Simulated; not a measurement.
# Co2Sb2S2H2Si2Ga2Ca2, a composed functional: a self-consistent calculation at fixed positions

Program: an electronic-structure code (development build), plane waves with its own PAW datasets. The cell is a stack of two films. It was generated, and needn't be a real material.

## Input

Lengths are in Å, energies in eV and positions fractional. Keys for the starting density, mixing and convergence are left out.

```yaml
crystal:
  lattice:
    - [3.808752, -0.078292, 0.014572]
    - [-0.097986, 4.87367, 0.029693]
    - [0.051589, 0.083996, 13.58783]
  atoms:
    - { symbol: Co, position: [0.686432, 0.981003, 0.186664] }
    - { symbol: Co, position: [0.1947, 0.452278, 0.397689] }
    - { symbol: Sb, position: [0.663446, 0.820688, 0.314904] }
    - { symbol: Sb, position: [0.234254, 0.723211, 0.120676] }
    - { symbol: S, position: [0.680877, 0.217613, 0.044798] }
    - { symbol: S, position: [0.181414, 0.293416, 0.231204] }
    - { symbol: H, position: [0.261234, 0.217134, 0.540422] }
    - { symbol: H, position: [0.773191, 0.282894, 0.823827] }
    - { symbol: Si, position: [0.836741, 0.774642, 0.461053] }
    - { symbol: Si, position: [0.295556, 0.743321, 0.738768] }
    - { symbol: Ga, position: [0.326441, 0.847749, 0.541259] }
    - { symbol: Ga, position: [0.830492, 0.878236, 0.83333] }
    - { symbol: Ca, position: [0.819801, 0.351929, 0.635951] }
    - { symbol: Ca, position: [0.309259, 0.340136, 0.927913] }
kpoints:
  mp_grid: { grid: [5, 4, 2], shift: [0.0, 0.5, 0.0] }
magnetization:
  spin_polarized: false
scf:
  occupations: { method: fermi_dirac }
  lower_state_search: "off"
hamiltonian:
  pseudopotentials: { kind: paw }
  xc:
    exchange: { pbe: { weight: 1.0, kappa: 0.511, mu: 0.2502 } }
    correlation: lyp
basis:
  ecutwfc: 420
```

## Result

- Free energy: -37586.4764 eV per cell, -2684.7483 eV per atom (its zero depends on the PAW datasets)
- Energy extrapolated to zero smearing: -37586.3617 eV per cell
- Valence electrons: 132
- k-points at the start of the run: 20
- Spin: not polarised

Electrons near each atom are the smooth valence density's integral over a sphere (radii in Å: Co 1.39, Sb 1.40, S 1.32, H 0.66, Si 1.40, Ga 1.40, Ca 1.40). The spheres may overlap, only waves up to 11 Å⁻¹ are summed, and the values aren't ionic charges.

| Atom | Electrons |
|---|---|
| Co 1 | 18.04 |
| Co 2 | 16.52 |
| Sb 3 | 14.13 |
| Sb 4 | 13.22 |
| S 5 | 5.53 |
| S 6 | 5.35 |
| H 7 | 0.65 |
| H 8 | 0.64 |
| Si 9 | 4.19 |
| Si 10 | 3.34 |
| Ga 11 | 12.46 |
| Ga 12 | 12.12 |
| Ca 13 | 8.43 |
| Ca 14 | 8.76 |

Long-wave Fourier components of the smooth valence density, as its integral over the cell times exp(-iG·r), in electrons:

| h k l | d, Å | Re | Im |
|---|---|---|---|
| 0 0 1 | 13.587 | -3.88 | -26.4 |
| 0 0 2 | 6.793 | -7.19 | 0.41 |
| 0 1 0 | 4.870 | 9.35 | 18.7 |
| 0 1 1 | 4.603 | 19.9 | -9.33 |
| 0 1 -1 | 4.567 | 2.07 | -0.43 |
| 0 0 3 | 4.529 | -17.3 | 2.85 |
| 0 1 2 | 3.982 | -12.3 | -21.2 |
| 0 1 -2 | 3.935 | -17.7 | 5.90 |
| 1 0 0 | 3.806 | -4.04 | -2.05 |
| 1 0 1 | 3.673 | -4.73 | 19.4 |
| 1 0 -1 | 3.658 | 0.54 | 1.85 |
| 0 0 4 | 3.397 | -22.2 | -0.36 |
| 0 1 3 | 3.337 | -20.3 | -1.83 |
| 1 0 2 | 3.332 | 1.67 | -21.2 |

This state isn't known to be the ground state.
